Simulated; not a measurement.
# TmPd3Si, PBE: a self-consistent calculation at fixed positions

Program: an electronic-structure code (development build), plane waves with its own PAW datasets. The cell is a known structure type with other elements put in, at an estimated volume. It was generated, and needn't be a real material.

## Input

Lengths are in Å, energies in eV and positions fractional. Keys for the starting density, mixing and convergence are left out.

```yaml
crystal:
  lattice:
    - [4.242327, 0.0, 0.0]
    - [0.0, 4.242327, 0.0]
    - [0.0, 0.0, 4.242327]
  atoms:
    - { symbol: Tm, position: [0.0, 0.0, 0.0] }
    - { symbol: Pd, position: [0.0, 0.5, 0.5] }
    - { symbol: Pd, position: [0.5, 0.0, 0.5] }
    - { symbol: Pd, position: [0.5, 0.5, 0.0] }
    - { symbol: Si, position: [0.5, 0.5, 0.5] }
kpoints:
  mp_grid: { grid: [4, 4, 4], shift: [0.0, 0.0, 0.0] }
magnetization:
  spin_polarized: false
scf:
  occupations: { method: fermi_dirac }
  lower_state_search: "off"
hamiltonian:
  pseudopotentials: { kind: paw }
  xc: pbe
basis:
  ecutwfc: 420
```

## Result

- Free energy: -34466.4152 eV per cell, -6893.2830 eV per atom (its zero depends on the PAW datasets)
- Energy extrapolated to zero smearing: -34466.1735 eV per cell
- Valence electrons: 81
- k-points at the start of the run: 10
- Spin: not polarised

Electrons near each atom are the smooth valence density's integral over a sphere (radii in Å: Tm 1.40, Pd 1.40, Si 1.40). The spheres may overlap, only waves up to 11 Å⁻¹ are summed, and the values aren't ionic charges.

| Atom | Electrons |
|---|---|
| Tm 1 | 20.97 |
| Pd 2 | 17.80 |
| Pd 3 | 17.80 |
| Pd 4 | 17.80 |
| Si 5 | 5.95 |

Long-wave Fourier components of the smooth valence density, as its integral over the cell times exp(-iG·r), in electrons:

| h k l | d, Å | Re | Im |
|---|---|---|---|
| 0 0 1 | 4.242 | 2.05 | 0.00 |
| 0 1 0 | 4.242 | 2.05 | 0.00 |
| 1 0 0 | 4.242 | 2.05 | 0.00 |
| 0 1 1 | 3.000 | 5.20 | 0.00 |
| 0 1 -1 | 3.000 | 5.20 | 0.00 |
| 1 0 1 | 3.000 | 5.20 | 0.00 |
| 1 0 -1 | 3.000 | 5.20 | 0.00 |
| 1 1 0 | 3.000 | 5.20 | 0.00 |
| 1 -1 0 | 3.000 | 5.20 | 0.00 |
| 1 1 1 | 2.449 | 42.1 | 0.00 |
| 1 1 -1 | 2.449 | 42.1 | 0.00 |
| 1 -1 1 | 2.449 | 42.1 | 0.00 |
| 1 -1 -1 | 2.449 | 42.1 | 0.00 |
| 0 0 2 | 2.121 | 36.6 | 0.00 |

This state isn't known to be the ground state.
